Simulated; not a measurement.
# RuSr2H6, r2SCAN: a self-consistent calculation at fixed positions

Program: an electronic-structure code (development build), plane waves with its own PAW datasets. The cell is strained, with displaced atoms. It was generated, and needn't be a real material. It carries a charge of -1 e.

## Input

Lengths are in Å, energies in eV and positions fractional. Keys for the starting density, mixing and convergence are left out.

```yaml
crystal:
  lattice:
    - [0.002305, 3.876697, 3.867236]
    - [3.843293, 0.005198, 3.864344]
    - [3.871564, 3.902075, -0.023074]
  atoms:
    - { symbol: Ru, position: [0.997761, 0.005311, 0.999382] }
    - { symbol: Sr, position: [0.243735, 0.249431, 0.255227] }
    - { symbol: Sr, position: [0.746808, 0.74634, 0.747544] }
    - { symbol: H, position: [0.776835, 0.217714, 0.229018] }
    - { symbol: H, position: [0.231301, 0.7765, 0.223188] }
    - { symbol: H, position: [0.215199, 0.78657, 0.773572] }
    - { symbol: H, position: [0.787693, 0.223091, 0.769344] }
    - { symbol: H, position: [0.218287, 0.222019, 0.780015] }
    - { symbol: H, position: [0.779904, 0.779484, 0.218124] }
kpoints:
  mp_grid: { grid: [4, 4, 4], shift: [0.0, 0.5, 0.0] }
magnetization:
  spin_polarized: false
scf:
  occupations: { method: fermi_dirac }
  lower_state_search: "off"
hamiltonian:
  pseudopotentials: { kind: paw }
  xc: r2scan
total_charge: -1
basis:
  ecutwfc: 500
```

## Result

- Free energy: -13094.0078 eV per cell, -1454.8898 eV per atom (its zero depends on the PAW datasets)
- Energy extrapolated to zero smearing: -13093.9803 eV per cell
- Valence electrons: 43
- k-points at the start of the run: 32
- Spin: not polarised

Electrons near each atom are the smooth valence density's integral over a sphere (radii in Å: Ru 1.40, Sr 1.40, H 0.66). The spheres may overlap, only waves up to 11 Å⁻¹ are summed, and the values aren't ionic charges.

| Atom | Electrons |
|---|---|
| Ru 1 | 15.76 |
| Sr 2 | 8.07 |
| Sr 3 | 8.07 |
| H 4 | 0.70 |
| H 5 | 0.68 |
| H 6 | 0.70 |
| H 7 | 0.70 |
| H 8 | 0.70 |
| H 9 | 0.69 |

Long-wave Fourier components of the smooth valence density, as the integral over the cell of the density times exp(-iG·r), in electrons:

| h k l | d, Å | Re | Im |
|---|---|---|---|
| 0 0 1 | 4.502 | 13.2 | 0.05 |
| 1 1 1 | 4.467 | 13.9 | -0.20 |
| 1 0 0 | 4.463 | 13.8 | 0.18 |
| 0 1 0 | 4.458 | 13.5 | -0.44 |
| 1 0 1 | 3.887 | 1.71 | 0.07 |
| 1 1 0 | 3.877 | 1.75 | -0.83 |
| 0 1 1 | 3.856 | 1.74 | -0.34 |
| 0 1 -1 | 2.752 | 16.0 | -0.12 |
| 1 1 2 | 2.748 | 15.9 | 0.15 |
| 1 0 -1 | 2.743 | 15.9 | 0.26 |
| 2 1 1 | 2.738 | 15.9 | 0.66 |
| 1 -1 0 | 2.727 | 15.8 | 0.60 |
| 1 2 1 | 2.725 | 15.8 | -0.08 |
| 1 0 2 | 2.351 | 7.27 | 0.18 |

This state isn't known to be the ground state.
